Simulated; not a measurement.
# ReODy, PBE: a self-consistent calculation at fixed positions

Program: an electronic-structure code (development build), plane waves with its own PAW datasets. The system is an isolated atom, molecule or cluster in a periodic box.

## Input

Lengths are in Å, energies in eV and positions fractional. Keys for the starting density, mixing and convergence are left out.

```yaml
crystal:
  lattice:
    - [13.930558, 0.0, 0.0]
    - [0.0, 14.59847, 0.0]
    - [0.0, 0.0, 13.479967]
  atoms:
    - { symbol: Re, position: [0.419499358, 0.400306327, 0.566478154], spin: 2 }
    - { symbol: O, position: [0.499567307, 0.502522654, 0.501371756] }
    - { symbol: Dy, position: [0.580500642, 0.599693673, 0.433521846], spin: 5 }
kpoints:
  mp_grid: { grid: [1, 1, 1], shift: [0.0, 0.0, 0.0] }
magnetization:
  spin_polarized: true
scf:
  occupations: { method: fermi_dirac }
hamiltonian:
  pseudopotentials: { kind: paw }
  xc: pbe
total_charge: 1
basis:
  ecutwfc: 420
```

## Result

- Free energy: -22029.0672 eV per cell, -7343.0224 eV per atom (its zero depends on the PAW datasets)
- Energy extrapolated to zero smearing: -22028.9562 eV per cell
- Valence electrons: 40
- k-points at the start of the run: 1
- Spin: collinear
- Total spin moment of the cell: about -0.2 μB

Electrons near each atom are the smooth valence density's integral over a sphere (radii in Å: Re 1.40, O 0.95, Dy 1.40). The spheres may overlap, only waves up to 11 Å⁻¹ are summed, and the values aren't ionic charges. The spin moments are the program's own, from other spheres that don't overlap.

| Atom | Electrons | Spin moment, μB |
|---|---|---|
| Re 1 | 13.00 | -2.31 |
| O 2 | 5.63 | -0.08 |
| Dy 3 | 17.90 | 4.17 |

Long-wave Fourier components of the smooth valence density, as its integral over the cell times exp(-iG·r), in electrons:

| h k l | d, Å | Re | Im |
|---|---|---|---|
| 0 1 0 | 14.598 | -32.9 | 2.65 |
| 1 0 0 | 13.931 | -34.9 | 2.10 |
| 0 0 1 | 13.480 | -36.2 | -1.72 |
| 1 1 0 | 10.078 | 19.9 | -4.07 |
| 1 -1 0 | 10.078 | 37.9 | 0.65 |
| 0 1 1 | 9.904 | 37.4 | -1.07 |
| 0 1 -1 | 9.904 | 22.3 | -3.85 |
| 1 0 1 | 9.687 | 37.9 | -0.43 |
| 1 0 -1 | 9.687 | 25.5 | -3.45 |
| 1 1 1 | 8.072 | -29.6 | 3.06 |
| 1 1 -1 | 8.072 | -6.93 | 4.46 |
| 1 -1 1 | 8.072 | -32.8 | -2.35 |
| 1 -1 -1 | 8.072 | -35.8 | 1.14 |
| 0 2 0 | 7.299 | 15.7 | -4.45 |

This state isn't known to be the ground state.
